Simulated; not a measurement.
# Co2P2, r2SCAN +U: a self-consistent calculation at fixed positions

Program: an electronic-structure code (development build), plane waves with its own PAW datasets. The cell is a known structure type with other elements put in, at an estimated volume. It was generated, and needn't be a real material.

## Input

Lengths are in Å, energies in eV and positions fractional. Keys for the starting density, mixing and convergence are left out.

```yaml
crystal:
  lattice:
    - [2.51631186, 2.51631186, 0.0]
    - [-2.51631186, 2.51631186, 0.0]
    - [0.0, 0.0, 5.03262372]
  symmetry: { detect: false, time_reversal: true }
  atoms:
    - { symbol: Co, position: [0.0, 0.0, 0.0], spin: 4.0 }
    - { symbol: Co, position: [0.5, 0.5, 0.5], spin: -4.0 }
    - { symbol: P, position: [0.0, 0.0, 0.5] }
    - { symbol: P, position: [0.5, 0.5, 0.0] }
kpoints:
  mp_grid: { grid: [5, 5, 4], shift: [0.0, 0.0, 0.0] }
magnetization:
  spin_polarized: true
scf:
  occupations: { method: fermi_dirac }
hamiltonian:
  pseudopotentials: { kind: paw }
  xc: r2scan
  hubbard:
    projectors: all-electron-ortho-atomic
    sites: [{ species: Co, l: d, u_eff: 3.42 }]
basis:
  ecutwfc: 500
```

## Result

- Free energy: -11777.7682 eV per cell, -2944.4421 eV per atom (its zero depends on the PAW datasets)
- Energy extrapolated to zero smearing: -11777.7420 eV per cell
- Valence electrons: 44
- k-points at the start of the run: 51
- Spin: collinear
- Total spin moment of the cell: about 0.0 μB

Electrons near each atom are the smooth valence density's integral over a sphere (radii in Å: Co 1.39, P 1.39). The spheres may overlap, only waves up to 11 Å⁻¹ are summed, and the values aren't ionic charges. The spin moments are the program's own, from other spheres that don't overlap.

| Atom | Electrons | Spin moment, μB |
|---|---|---|
| Co 1 | 16.35 | 2.23 |
| Co 2 | 16.35 | -2.23 |
| P 3 | 4.51 | -0.11 |
| P 4 | 4.51 | 0.11 |

Long-wave Fourier components of the smooth valence density, as its integral over the cell times exp(-iG·r), in electrons:

| h k l | d, Å | Re | Im |
|---|---|---|---|
| 0 1 1 | 2.906 | 21.4 | 0.00 |
| 0 1 -1 | 2.906 | 21.4 | 0.00 |
| 1 0 1 | 2.906 | 21.4 | 0.00 |
| 1 0 -1 | 2.906 | 21.4 | 0.00 |
| 0 0 2 | 2.516 | 24.6 | 0.00 |
| 1 1 0 | 2.516 | 24.8 | 0.00 |
| 1 -1 0 | 2.516 | 24.8 | 0.00 |
| 0 2 0 | 1.779 | 17.3 | 0.00 |
| 1 1 2 | 1.779 | 17.3 | 0.00 |
| 1 1 -2 | 1.779 | 17.3 | 0.00 |
| 1 -1 2 | 1.779 | 17.3 | 0.00 |
| 1 -1 -2 | 1.779 | 17.3 | 0.00 |
| 2 0 0 | 1.779 | 17.3 | 0.00 |
| 0 1 3 | 1.517 | 14.6 | 0.00 |

This state isn't known to be the ground state.
